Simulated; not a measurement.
# PdO2Cr, PBE: a self-consistent calculation at fixed positions

Program: an electronic-structure code (development build), plane waves with its own PAW datasets. The cell is a known structure type with other elements put in, then strained and with its atoms displaced. It was generated, and needn't be a real material.

## Input

Lengths are in Å, energies in eV and positions fractional. Keys for the starting density, mixing and convergence are left out.

```yaml
crystal:
  lattice:
    - [3.013102, 0.007693, -0.010892]
    - [-1.499889, 2.570983, 0.022879]
    - [-0.025321, -1.677962, 5.765043]
  atoms:
    - { symbol: Pd, position: [0.981068, 0.002871, 0.012006] }
    - { symbol: O, position: [0.130552, 0.258885, 0.31936] }
    - { symbol: O, position: [0.925899, 0.79703, 0.673702] }
    - { symbol: Cr, position: [0.511524, 0.014508, 0.489863] }
kpoints:
  mp_grid: { grid: [7, 7, 3], shift: [0.0, 0.0, 0.0] }
magnetization:
  spin_polarized: false
scf:
  occupations: { method: fermi_dirac }
  lower_state_search: "off"
hamiltonian:
  pseudopotentials: { kind: paw }
  xc: pbe
basis:
  ecutwfc: 420
```

## Result

- Free energy: -11484.2088 eV per cell, -2871.0522 eV per atom (its zero depends on the PAW datasets)
- Energy extrapolated to zero smearing: -11484.1175 eV per cell
- Valence electrons: 44
- k-points at the start of the run: 74
- Spin: not polarised

Electrons near each atom are the smooth valence density's integral over a sphere (radii in Å: Pd 1.40, O 0.95, Cr 1.40). The spheres may overlap, only waves up to 11 Å⁻¹ are summed, and the values aren't ionic charges.

| Atom | Electrons |
|---|---|
| Pd 1 | 17.78 |
| O 2 | 5.86 |
| O 3 | 5.73 |
| Cr 4 | 14.05 |

Long-wave Fourier components of the smooth valence density, as its integral over the cell times exp(-iG·r), in electrons:

| h k l | d, Å | Re | Im |
|---|---|---|---|
| 0 0 1 | 5.776 | -1.33 | -2.05 |
| 0 0 2 | 2.888 | 15.0 | -0.80 |
| 1 0 0 | 2.578 | 7.90 | 0.67 |
| 1 -1 0 | 2.571 | 7.06 | 1.21 |
| 0 1 -1 | 2.542 | 8.16 | 0.56 |
| 1 0 -1 | 2.496 | 19.0 | 0.51 |
| 0 1 0 | 2.477 | 18.6 | -1.07 |
| 1 -1 1 | 2.477 | 20.3 | 1.31 |
| 1 -1 -1 | 2.239 | 9.27 | 1.65 |
| 1 0 1 | 2.234 | 9.94 | 1.27 |
| 0 1 -2 | 2.200 | 9.80 | 0.82 |
| 1 0 -2 | 2.083 | -5.12 | 4.83 |
| 0 1 1 | 2.080 | -4.93 | 0.36 |
| 1 -1 2 | 2.064 | -5.21 | -1.38 |

This state isn't known to be the ground state.
